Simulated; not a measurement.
# NaO2Cu, LDA: a self-consistent calculation at fixed positions

Program: an electronic-structure code (development build), plane waves with its own PAW datasets. The cell matches entry 1529687 of the Crystallography Open Database, at 1.013 times its volume per atom.

## Input

Lengths are in Å, energies in eV and positions fractional. Keys for the starting density, mixing and convergence are left out.

```yaml
crystal:
  lattice:
    - [3.18885329, 1.37943311, 0.0]
    - [3.18885329, -1.37943311, 0.0]
    - [3.13484884, 0.0, -5.26565475]
  atoms:
    - { symbol: Na, position: [0.5, 0.5, 0.5] }
    - { symbol: O, position: [0.3334, 0.3334, 0.2227] }
    - { symbol: O, position: [0.6666, 0.6666, 0.7773] }
    - { symbol: Cu, position: [0.0, 0.0, 0.0] }
kpoints:
  mp_grid: { grid: [7, 7, 4], shift: [0.0, 0.0, 0.5] }
magnetization:
  spin_polarized: false
scf:
  occupations: { method: fermi_dirac }
  lower_state_search: "off"
hamiltonian:
  pseudopotentials: { kind: paw }
  xc: lda
basis:
  ecutwfc: 420
```

## Result

- Free energy: -9131.8027 eV per cell, -2282.9507 eV per atom (its zero depends on the PAW datasets)
- Energy extrapolated to zero smearing: -9131.7951 eV per cell
- Valence electrons: 40
- k-points at the start of the run: 56
- Spin: not polarised

Electrons near each atom are the smooth valence density's integral over a sphere (radii in Å: Na 1.40, O 0.95, Cu 1.40). The spheres may overlap, only waves up to 11 Å⁻¹ are summed, and the values aren't ionic charges.

| Atom | Electrons |
|---|---|
| Na 1 | 8.46 |
| O 2 | 5.59 |
| O 3 | 5.59 |
| Cu 4 | 19.74 |

Long-wave Fourier components of the smooth valence density, as its integral over the cell times exp(-iG·r), in electrons:

| h k l | d, Å | Re | Im |
|---|---|---|---|
| 0 0 1 | 5.266 | 11.0 | 0.00 |
| 1 1 1 | 3.189 | 15.0 | 0.00 |
| 1 1 0 | 2.740 | 16.0 | 0.00 |
| 1 1 2 | 2.715 | 26.2 | 0.00 |
| 0 0 2 | 2.633 | 12.1 | 0.00 |
| 0 1 0 | 2.464 | 3.15 | 0.00 |
| 1 0 0 | 2.464 | 3.15 | 0.00 |
| 0 1 1 | 2.460 | 12.0 | 0.00 |
| 1 0 1 | 2.460 | 12.0 | 0.00 |
| 0 1 -1 | 2.058 | 21.9 | 0.00 |
| 1 0 -1 | 2.058 | 21.9 | 0.00 |
| 0 1 2 | 2.050 | 7.27 | 0.00 |
| 1 0 2 | 2.050 | 7.27 | 0.00 |
| 1 1 -1 | 2.041 | 0.41 | 0.00 |

This state isn't known to be the ground state.
